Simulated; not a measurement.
# Mn2O2, LDA +U: a self-consistent calculation at fixed positions

Program: an electronic-structure code (development build), plane waves with its own PAW datasets. The cell is a known structure type with other elements put in, at an estimated volume. It was generated, and needn't be a real material.

## Input

Lengths are in Å, energies in eV and positions fractional. Keys for the starting density, mixing and convergence are left out.

```yaml
crystal:
  lattice:
    - [2.24857981, 2.24857981, 0.0]
    - [-2.24857981, 2.24857981, 0.0]
    - [0.0, 0.0, 4.49715963]
  atoms:
    - { symbol: Mn, position: [0.0, 0.0, 0.0], spin: 5.0 }
    - { symbol: Mn, position: [0.5, 0.5, 0.5], spin: -5.0 }
    - { symbol: O, position: [0.0, 0.0, 0.5] }
    - { symbol: O, position: [0.5, 0.5, 0.0] }
kpoints:
  mp_grid: { grid: [6, 6, 4], shift: [0.5, 0.5, 0.5] }
magnetization:
  spin_polarized: true
scf:
  occupations: { method: fermi_dirac, width: 0.0659 }
hamiltonian:
  pseudopotentials: { kind: paw }
  xc: lda
  hubbard:
    projectors: all-electron-ortho-atomic
    sites: [{ species: Mn, l: d, u_eff: 4.31 }]
basis:
  ecutwfc: 420
```

## Result

- Free energy: -8790.1940 eV per cell, -2197.5485 eV per atom (its zero depends on the PAW datasets)
- Energy extrapolated to zero smearing: -8790.1940 eV per cell
- Valence electrons: 42
- k-points at the start of the run: 12
- Spin: collinear
- Total spin moment of the cell: about 0.0 μB

Electrons near each atom are the smooth valence density's integral over a sphere (radii in Å: Mn 1.40, O 0.95). The spheres may overlap, only waves up to 11 Å⁻¹ are summed, and the values aren't ionic charges. The spin moments are the program's own, from other spheres that don't overlap.

| Atom | Electrons | Spin moment, μB |
|---|---|---|
| Mn 1 | 14.09 | 4.28 |
| Mn 2 | 14.09 | -4.28 |
| O 3 | 5.64 | -0.06 |
| O 4 | 5.64 | 0.06 |

Long-wave Fourier components of the smooth valence density, as its integral over the cell times exp(-iG·r), in electrons:

| h k l | d, Å | Re | Im |
|---|---|---|---|
| 0 1 1 | 2.596 | 10.8 | 0.00 |
| 0 1 -1 | 2.596 | 10.8 | 0.00 |
| 1 0 1 | 2.596 | 10.8 | 0.00 |
| 1 0 -1 | 2.596 | 10.8 | 0.00 |
| 0 0 2 | 2.249 | 23.9 | 0.00 |
| 1 1 0 | 2.249 | 23.9 | 0.00 |
| 1 -1 0 | 2.249 | 23.9 | 0.00 |
| 1 1 2 | 1.590 | 15.5 | 0.00 |
| 1 1 -2 | 1.590 | 15.5 | 0.00 |
| 1 -1 2 | 1.590 | 15.5 | 0.00 |
| 1 -1 -2 | 1.590 | 15.5 | 0.00 |
| 0 2 0 | 1.590 | 15.5 | 0.00 |
| 2 0 0 | 1.590 | 15.5 | 0.00 |
| 0 1 3 | 1.356 | 6.20 | 0.00 |

This state isn't known to be the ground state.
